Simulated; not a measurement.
# InOs3S, r2SCAN with spin-orbit coupling: a self-consistent calculation at fixed positions

Program: an electronic-structure code (development build), plane waves with its own PAW datasets. The cell is a known structure type with other elements put in, at an estimated volume. It was generated, and needn't be a real material.

## Input

Lengths are in Å, energies in eV and positions fractional. Keys for the starting density, mixing and convergence are left out.

```yaml
crystal:
  lattice:
    - [4.378245, 0.0, 0.0]
    - [0.0, 4.378245, 0.0]
    - [0.0, 0.0, 4.378245]
  atoms:
    - { symbol: In, position: [0.0, 0.0, 0.0] }
    - { symbol: Os, position: [0.5, 0.5, 0.0], spin: 2, spin_axis: [1.0, 0.0, 0.0] }
    - { symbol: Os, position: [0.0, 0.5, 0.5], spin: 2, spin_axis: [1.0, 0.0, 0.0] }
    - { symbol: Os, position: [0.5, 0.0, 0.5], spin: 2, spin_axis: [1.0, 0.0, 0.0] }
    - { symbol: S, position: [0.5, 0.5, 0.5] }
kpoints:
  mp_grid: { grid: [4, 4, 4], shift: [0.0, 0.0, 0.0] }
magnetization:
  noncollinear: true
  spin_orbit: true
scf:
  occupations: { method: gaussian, width: 0.0124 }
hamiltonian:
  pseudopotentials: { kind: paw_fr }
  xc: r2scan
basis:
  ecutwfc: 500
```

## Result

- Free energy: -40621.2595 eV per cell, -8124.2519 eV per atom (its zero depends on the PAW datasets)
- Energy extrapolated to zero smearing: -40621.2592 eV per cell
- Valence electrons: 67
- k-points at the start of the run: 18
- Spin: spinor wavefunctions
- Total spin moment of the cell: about (-0.2, 0.0, 0.0) μB

Electrons near each atom are the smooth valence density's integral over a sphere (radii in Å: In 1.40, Os 1.40, S 1.32). The spheres may overlap, only waves up to 11 Å⁻¹ are summed, and the values aren't ionic charges. The spin moments are the program's own, under a smooth weight round each atom that overlaps its neighbours', so an atom can show some of a neighbour's spin and they needn't add up to the total.

| Atom | Electrons | Spin moment (x, y, z), μB |
|---|---|---|
| In 1 | 11.32 | 0.00, 0.00, 0.00 |
| Os 2 | 15.06 | -0.06, 0.00, 0.00 |
| Os 3 | 15.06 | -0.09, 0.00, 0.00 |
| Os 4 | 15.06 | -0.06, 0.00, 0.00 |
| S 5 | 7.05 | -0.01, 0.00, 0.00 |

Long-wave Fourier components of the smooth valence density, as its integral over the cell times exp(-iG·r), in electrons:

| h k l | d, Å | Re | Im |
|---|---|---|---|
| 0 0 1 | 4.378 | -6.28 | 0.00 |
| 0 1 0 | 4.378 | -6.28 | 0.00 |
| 1 0 0 | 4.378 | -6.28 | 0.00 |
| 0 1 1 | 3.096 | 0.93 | 0.00 |
| 0 1 -1 | 3.096 | 0.93 | 0.00 |
| 1 0 1 | 3.096 | 0.93 | 0.00 |
| 1 0 -1 | 3.096 | 0.93 | 0.00 |
| 1 1 0 | 3.096 | 0.93 | 0.00 |
| 1 -1 0 | 3.096 | 0.93 | 0.00 |
| 1 1 1 | 2.528 | 26.8 | 0.00 |
| 1 1 -1 | 2.528 | 26.8 | 0.00 |
| 1 -1 1 | 2.528 | 26.8 | 0.00 |
| 1 -1 -1 | 2.528 | 26.8 | 0.00 |
| 0 0 2 | 2.189 | 24.6 | 0.00 |

This state isn't known to be the ground state.
